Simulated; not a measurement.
# In4F12, PBE: a self-consistent calculation at fixed positions

Program: an electronic-structure code (development build), plane waves with its own PAW datasets. The cell is a slab in vacuum. It was generated, and needn't be a real material.

## Input

Lengths are in Å, energies in eV and positions fractional. Keys for the starting density, mixing and convergence are left out.

```yaml
crystal:
  lattice:
    - [5.708075, 0.0, 0.0]
    - [-2.640453, 4.763983, 0.0]
    - [0.0, 0.0, 20.920578]
  atoms:
    - { symbol: In, position: [0.281092, 0.708423, 0.198493] }
    - { symbol: In, position: [0.55949, 0.30754, 0.4122] }
    - { symbol: In, position: [0.63487, 0.343412, 0.091914] }
    - { symbol: In, position: [0.900856, 0.995658, 0.2998] }
    - { symbol: F, position: [0.920398, 0.635982, 0.140751] }
    - { symbol: F, position: [0.24682, 0.281043, 0.352412] }
    - { symbol: F, position: [0.803953, 0.119229, 0.062858] }
    - { symbol: F, position: [0.134336, 0.839971, 0.265861] }
    - { symbol: F, position: [0.765516, 0.588764, 0.018705] }
    - { symbol: F, position: [0.059657, 0.298155, 0.233055] }
    - { symbol: F, position: [0.306679, 0.073801, 0.033767] }
    - { symbol: F, position: [0.579704, 0.744429, 0.249723] }
    - { symbol: F, position: [0.409756, 0.529838, 0.121569] }
    - { symbol: F, position: [0.734411, 0.253105, 0.332638] }
    - { symbol: F, position: [0.441984, 0.083511, 0.160234] }
    - { symbol: F, position: [0.836947, 0.79491, 0.379947] }
kpoints:
  mp_grid: { grid: [4, 4, 1], shift: [0.0, 0.5, 0.0] }
magnetization:
  spin_polarized: false
scf:
  occupations: { method: fermi_dirac }
  lower_state_search: "off"
hamiltonian:
  pseudopotentials: { kind: paw }
  xc: pbe
basis:
  ecutwfc: 420
```

## Result

- Free energy: -32088.9179 eV per cell, -2005.5574 eV per atom (its zero depends on the PAW datasets)
- Energy extrapolated to zero smearing: -32088.6935 eV per cell
- Valence electrons: 136
- k-points at the start of the run: 8
- Spin: not polarised

Electrons near each atom are the smooth valence density's integral over a sphere (radii in Å: In 1.40, F 0.96). The spheres may overlap, only waves up to 11 Å⁻¹ are summed, and the values aren't ionic charges.

| Atom | Electrons |
|---|---|
| In 1 | 11.87 |
| In 2 | 11.33 |
| In 3 | 12.20 |
| In 4 | 11.93 |
| F 5 | 6.74 |
| F 6 | 6.70 |
| F 7 | 6.57 |
| F 8 | 6.80 |
| F 9 | 6.57 |
| F 10 | 6.75 |
| F 11 | 6.48 |
| F 12 | 6.80 |
| F 13 | 6.70 |
| F 14 | 6.71 |
| F 15 | 6.81 |
| F 16 | 6.72 |

Long-wave Fourier components of the smooth valence density, as its integral over the cell times exp(-iG·r), in electrons:

| h k l | d, Å | Re | Im |
|---|---|---|---|
| 0 0 1 | 20.921 | 20.9 | -96.2 |
| 0 0 2 | 10.460 | -20.6 | -10.3 |
| 0 0 3 | 6.973 | 13.4 | -18.9 |
| 0 0 4 | 5.230 | -10.4 | -14.6 |
| 1 0 0 | 4.992 | -7.55 | 12.4 |
| 1 0 1 | 4.856 | -3.57 | -0.42 |
| 1 0 -1 | 4.856 | -8.05 | -0.78 |
| 1 -1 0 | 4.799 | 5.08 | -18.0 |
| 0 1 0 | 4.764 | 0.04 | -9.62 |
| 1 -1 1 | 4.678 | -12.4 | -9.54 |
| 1 -1 -1 | 4.678 | -8.92 | -5.60 |
| 0 1 1 | 4.645 | -6.97 | 1.14 |
| 0 1 -1 | 4.645 | -5.33 | 6.98 |
| 1 0 2 | 4.506 | -23.1 | 25.9 |

This state isn't known to be the ground state.
